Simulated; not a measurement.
# Pb4S2H10, PBE: a self-consistent calculation at fixed positions

Program: an electronic-structure code (development build), plane waves with its own PAW datasets. The cell is a crystal's, with a point defect. It was generated, and needn't be a real material.

## Input

Lengths are in Å, energies in eV and positions fractional. Keys for the starting density, mixing and convergence are left out.

```yaml
crystal:
  lattice:
    - [-0.09467, 5.853927, 0.013614]
    - [6.744262, -3.041346, 0.096375]
    - [2.915696, -0.066641, -5.988697]
  atoms:
    - { symbol: Pb, position: [0.131241, 0.280636, 0.887339] }
    - { symbol: Pb, position: [0.864039, 0.704539, 0.100742] }
    - { symbol: Pb, position: [0.529346, 0.056127, 0.72054] }
    - { symbol: S, position: [0.468063, 0.939537, 0.286096] }
    - { symbol: Pb, position: [0.842712, 0.649885, 0.654967] }
    - { symbol: S, position: [0.16924, 0.330061, 0.351217] }
    - { symbol: H, position: [0.10851, 0.226292, 0.562834] }
    - { symbol: H, position: [0.875863, 0.763717, 0.43206] }
    - { symbol: H, position: [0.093266, 0.735756, 0.736362] }
    - { symbol: H, position: [0.349031, 0.28145, 0.254227] }
    - { symbol: H, position: [0.937144, 0.295236, 0.245529] }
    - { symbol: H, position: [0.643437, 0.704103, 0.761017] }
    - { symbol: H, position: [0.7147, 0.426012, 0.725482] }
    - { symbol: H, position: [0.293445, 0.575213, 0.277396] }
    - { symbol: H, position: [0.259301, 0.997255, 0.010683] }
    - { symbol: H, position: [0.760193, 0.001739, 0.007585] }
kpoints:
  mp_grid: { grid: [4, 3, 3], shift: [0.0, 0.5, 0.0] }
magnetization:
  spin_polarized: false
scf:
  occupations: { method: fermi_dirac }
  lower_state_search: "off"
hamiltonian:
  pseudopotentials: { kind: paw }
  xc: pbe
basis:
  ecutwfc: 420
```

## Result

- Free energy: -49571.8125 eV per cell, -3098.2383 eV per atom (its zero depends on the PAW datasets)
- Energy extrapolated to zero smearing: -49571.7405 eV per cell
- Valence electrons: 78
- k-points at the start of the run: 19
- Spin: not polarised

Electrons near each atom are the smooth valence density's integral over a sphere (radii in Å: Pb 1.40, S 1.32, H 0.66). The spheres may overlap, only waves up to 11 Å⁻¹ are summed, and the values aren't ionic charges.

| Atom | Electrons |
|---|---|
| Pb 1 | 12.00 |
| Pb 2 | 11.92 |
| Pb 3 | 11.89 |
| S 4 | 5.05 |
| Pb 5 | 13.29 |
| S 6 | 5.88 |
| H 7 | 0.82 |
| H 8 | 0.94 |
| H 9 | 0.78 |
| H 10 | 0.63 |
| H 11 | 0.63 |
| H 12 | 0.71 |
| H 13 | 0.93 |
| H 14 | 0.60 |
| H 15 | 0.55 |
| H 16 | 0.57 |

Long-wave Fourier components of the smooth valence density, as its integral over the cell times exp(-iG·r), in electrons:

| h k l | d, Å | Re | Im |
|---|---|---|---|
| 0 1 0 | 6.065 | 0.73 | 2.89 |
| 0 0 1 | 6.033 | 5.55 | 13.0 |
| 0 1 1 | 5.634 | 6.30 | 0.44 |
| 1 -1 0 | 5.328 | 4.52 | -8.07 |
| 1 0 0 | 5.214 | 8.71 | 6.60 |
| 1 -1 -1 | 4.437 | 3.32 | 6.78 |
| 1 0 1 | 4.344 | 3.42 | -4.49 |
| 1 -1 1 | 3.661 | 10.2 | -0.74 |
| 1 0 -1 | 3.639 | 11.0 | -0.17 |
| 0 1 -1 | 3.585 | -5.17 | -4.06 |
| 1 -2 -1 | 3.525 | -2.56 | 9.09 |
| 1 1 1 | 3.414 | -1.94 | -9.61 |
| 1 -2 0 | 3.370 | -37.1 | 1.09 |
| 0 2 1 | 3.335 | 3.34 | 4.34 |

This state isn't known to be the ground state.
